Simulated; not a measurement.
# Hg4Br4Ag4S4, PBE: a self-consistent calculation at fixed positions

Program: an electronic-structure code (development build), plane waves with its own PAW datasets. The cell is a slab in vacuum. It was generated, and needn't be a real material.

## Input

Lengths are in Å, energies in eV and positions fractional. Keys for the starting density, mixing and convergence are left out.

```yaml
crystal:
  lattice:
    - [9.264664, 0.0, 0.0]
    - [0.051575, -4.5372, 0.0]
    - [0.0, 0.0, 18.92913]
  atoms:
    - { symbol: Hg, position: [0.749748, 0.533753, 0.285982] }
    - { symbol: Hg, position: [0.216576, 0.470292, 0.04054] }
    - { symbol: Br, position: [0.985563, 0.037931, 0.296333] }
    - { symbol: Br, position: [0.005682, 0.99741, 0.044411] }
    - { symbol: Br, position: [0.485357, 0.057884, 0.285301] }
    - { symbol: Br, position: [0.508637, 0.002116, 0.035068] }
    - { symbol: Ag, position: [0.187384, 0.064167, 0.201716] }
    - { symbol: Ag, position: [0.204751, 0.003966, 0.379584] }
    - { symbol: Ag, position: [0.79574, 0.016193, 0.457097] }
    - { symbol: Ag, position: [0.802403, 0.014669, 0.119358] }
    - { symbol: S, position: [0.75954, 0.532203, 0.177872] }
    - { symbol: S, position: [0.749751, 0.535242, 0.417945] }
    - { symbol: S, position: [0.246236, 0.543106, 0.434101] }
    - { symbol: S, position: [0.24668, 0.549908, 0.168801] }
    - { symbol: Hg, position: [0.520187, 0.527952, 0.167345] }
    - { symbol: Hg, position: [0.486835, 0.535464, 0.424369] }
kpoints:
  mp_grid: { grid: [2, 4, 1], shift: [0.0, 0.0, 0.0] }
magnetization:
  spin_polarized: false
scf:
  occupations: { method: fermi_dirac, width: 0.0298 }
  lower_state_search: "off"
hamiltonian:
  pseudopotentials: { kind: paw }
  xc: pbe
basis:
  ecutwfc: 420
```

## Result

- Free energy: -100357.4398 eV per cell, -6272.3400 eV per atom (its zero depends on the PAW datasets)
- Energy extrapolated to zero smearing: -100357.4334 eV per cell
- Valence electrons: 208
- k-points at the start of the run: 6
- Spin: not polarised

Electrons near each atom are the smooth valence density's integral over a sphere (radii in Å: Hg 1.40, Br 1.40, Ag 1.40, S 1.32). The spheres may overlap, only waves up to 11 Å⁻¹ are summed, and the values aren't ionic charges.

| Atom | Electrons |
|---|---|
| Hg 1 | 18.87 |
| Hg 2 | 18.40 |
| Br 3 | 6.13 |
| Br 4 | 6.12 |
| Br 5 | 6.04 |
| Br 6 | 5.95 |
| Ag 7 | 18.09 |
| Ag 8 | 18.04 |
| Ag 9 | 17.99 |
| Ag 10 | 18.08 |
| S 11 | 5.94 |
| S 12 | 5.42 |
| S 13 | 5.42 |
| S 14 | 5.37 |
| Hg 15 | 18.65 |
| Hg 16 | 18.68 |

Long-wave Fourier components of the smooth valence density, as the integral over the cell of the density times exp(-iG·r), in electrons:

| h k l | d, Å | Re | Im |
|---|---|---|---|
| 0 0 1 | 18.929 | -0.68 | -131 |
| 0 0 2 | 9.465 | 4.26 | -2.85 |
| 1 0 0 | 9.264 | -10.2 | 1.54 |
| 1 0 1 | 8.321 | 12.2 | -7.88 |
| 1 0 -1 | 8.321 | 4.34 | -23.1 |
| 1 0 2 | 6.620 | 2.17 | -10.2 |
| 1 0 -2 | 6.620 | 0.15 | -3.84 |
| 0 0 3 | 6.310 | -16.5 | -52.1 |
| 1 0 3 | 5.215 | 6.99 | -14.9 |
| 1 0 -3 | 5.215 | 18.5 | -25.5 |
| 0 0 4 | 4.732 | -8.04 | 30.9 |
| 2 0 0 | 4.632 | -47.0 | -8.45 |
| 0 1 0 | 4.537 | 1.26 | -1.47 |
| 2 0 1 | 4.499 | -6.10 | 19.8 |

This state isn't known to be the ground state.
